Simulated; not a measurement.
# PbF6Cd, r2SCAN: a self-consistent calculation at fixed positions

Program: an electronic-structure code (development build), plane waves with its own PAW datasets. The cell is a known structure type with other elements put in, at an estimated volume. It was generated, and needn't be a real material.

## Input

Lengths are in Å, energies in eV and positions fractional. Keys for the starting density, mixing and convergence are left out.

```yaml
crystal:
  lattice:
    - [2.689847, 4.65895, 0.0]
    - [-2.689847, 4.65895, 0.0]
    - [0.0, -3.105963, 4.870296]
  atoms:
    - { symbol: Pb, position: [0.5, 0.5, 0.5] }
    - { symbol: F, position: [0.239, 0.619, 0.76] }
    - { symbol: F, position: [0.902, 0.239, 0.76] }
    - { symbol: F, position: [0.619, 0.902, 0.76] }
    - { symbol: F, position: [0.761, 0.381, 0.24] }
    - { symbol: F, position: [0.098, 0.761, 0.24] }
    - { symbol: F, position: [0.381, 0.098, 0.24] }
    - { symbol: Cd, position: [0.0, 0.0, 0.0] }
kpoints:
  mp_grid: { grid: [4, 4, 4], shift: [0.0, 0.0, 0.0] }
magnetization:
  spin_polarized: false
scf:
  occupations: { method: fermi_dirac }
  lower_state_search: "off"
hamiltonian:
  pseudopotentials: { kind: paw }
  xc: r2scan
basis:
  ecutwfc: 500
```

## Result

- Free energy: -25046.6887 eV per cell, -3130.8361 eV per atom (its zero depends on the PAW datasets)
- Energy extrapolated to zero smearing: -25046.6879 eV per cell
- Valence electrons: 76
- k-points at the start of the run: 14
- Spin: not polarised

Electrons near each atom are the smooth valence density's integral over a sphere (radii in Å: Pb 1.40, F 0.96, Cd 1.40). The spheres may overlap, only waves up to 11 Å⁻¹ are summed, and the values aren't ionic charges.

| Atom | Electrons |
|---|---|
| Pb 1 | 11.77 |
| F 2 | 6.71 |
| F 3 | 6.71 |
| F 4 | 6.71 |
| F 5 | 6.71 |
| F 6 | 6.71 |
| F 7 | 6.71 |
| Cd 8 | 19.24 |

Long-wave Fourier components of the smooth valence density, as its integral over the cell times exp(-iG·r), in electrons:

| h k l | d, Å | Re | Im |
|---|---|---|---|
| 0 0 1 | 4.870 | 8.82 | 0.00 |
| 0 1 0 | 4.439 | 8.32 | 0.00 |
| 1 0 0 | 4.439 | 8.32 | 0.00 |
| 1 1 -1 | 4.439 | 8.32 | 0.00 |
| 0 1 -1 | 3.928 | 27.8 | 0.00 |
| 1 0 -1 | 3.928 | 27.8 | 0.00 |
| 1 1 0 | 3.928 | 27.8 | 0.00 |
| 0 1 1 | 2.875 | 17.4 | 0.00 |
| 1 0 1 | 2.875 | 17.4 | 0.00 |
| 1 1 -2 | 2.875 | 17.4 | 0.00 |
| 1 2 -1 | 2.690 | 4.17 | 0.00 |
| 1 -1 0 | 2.690 | 4.17 | 0.00 |
| 2 1 -1 | 2.690 | 4.17 | 0.00 |
| 0 1 -2 | 2.475 | 4.52 | 0.00 |

This state isn't known to be the ground state.
